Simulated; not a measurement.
# PtCa, a composed functional: a self-consistent calculation at fixed positions

Program: an electronic-structure code (development build), plane waves with its own PAW datasets. The system is an isolated atom, molecule or cluster in a periodic box.

## Input

Lengths are in Å, energies in eV and positions fractional. Keys for the starting density, mixing and convergence are left out.

```yaml
crystal:
  lattice:
    - [12.225695, 0.0, 0.0]
    - [0.0, 12.326693, 0.0]
    - [0.0, 0.0, 13.746837]
  atoms:
    - { symbol: Pt, position: [0.602596, 0.431873, 0.238477] }
    - { symbol: Ca, position: [0.56307, 0.371733, 0.041202] }
kpoints:
  mp_grid: { grid: [1, 1, 1], shift: [0.0, 0.0, 0.0] }
magnetization:
  spin_polarized: false
scf:
  occupations: { method: fermi_dirac }
  lower_state_search: "off"
hamiltonian:
  pseudopotentials: { kind: paw }
  xc: { exchange: r2scan, correlation: pbesol }
basis:
  ecutwfc: 500
```

## Result

- Free energy: -14370.4091 eV per cell, -7185.2045 eV per atom (its zero depends on the PAW datasets)
- Energy extrapolated to zero smearing: -14370.3571 eV per cell
- Valence electrons: 28
- k-points at the start of the run: 1
- Spin: not polarised

Electrons near each atom are the smooth valence density's integral over a sphere (radii in Å: Pt 1.40, Ca 1.40). The spheres may overlap, only waves up to 11 Å⁻¹ are summed, and the values aren't ionic charges.

| Atom | Electrons |
|---|---|
| Pt 1 | 16.75 |
| Ca 2 | 8.32 |

Long-wave Fourier components of the smooth valence density, as its integral over the cell times exp(-iG·r), in electrons:

| h k l | d, Å | Re | Im |
|---|---|---|---|
| 0 0 1 | 13.747 | 10.2 | -20.5 |
| 0 1 0 | 12.327 | -22.5 | -13.9 |
| 1 0 0 | 12.226 | -22.6 | 14.2 |
| 0 1 1 | 9.177 | -16.0 | 10.9 |
| 0 1 -1 | 9.177 | 1.81 | -24.0 |
| 1 0 1 | 9.136 | 2.51 | 20.1 |
| 1 0 -1 | 9.136 | -20.2 | -11.9 |
| 1 1 0 | 8.680 | 24.8 | -0.25 |
| 1 -1 0 | 8.680 | 11.4 | -23.2 |
| 1 1 1 | 7.340 | 6.04 | -15.6 |
| 1 1 -1 | 7.340 | 11.4 | 21.3 |
| 1 -1 1 | 7.340 | -13.2 | -17.5 |
| 1 -1 -1 | 7.340 | 20.4 | 0.10 |
| 0 0 2 | 6.873 | -9.46 | -6.92 |

This state isn't known to be the ground state.
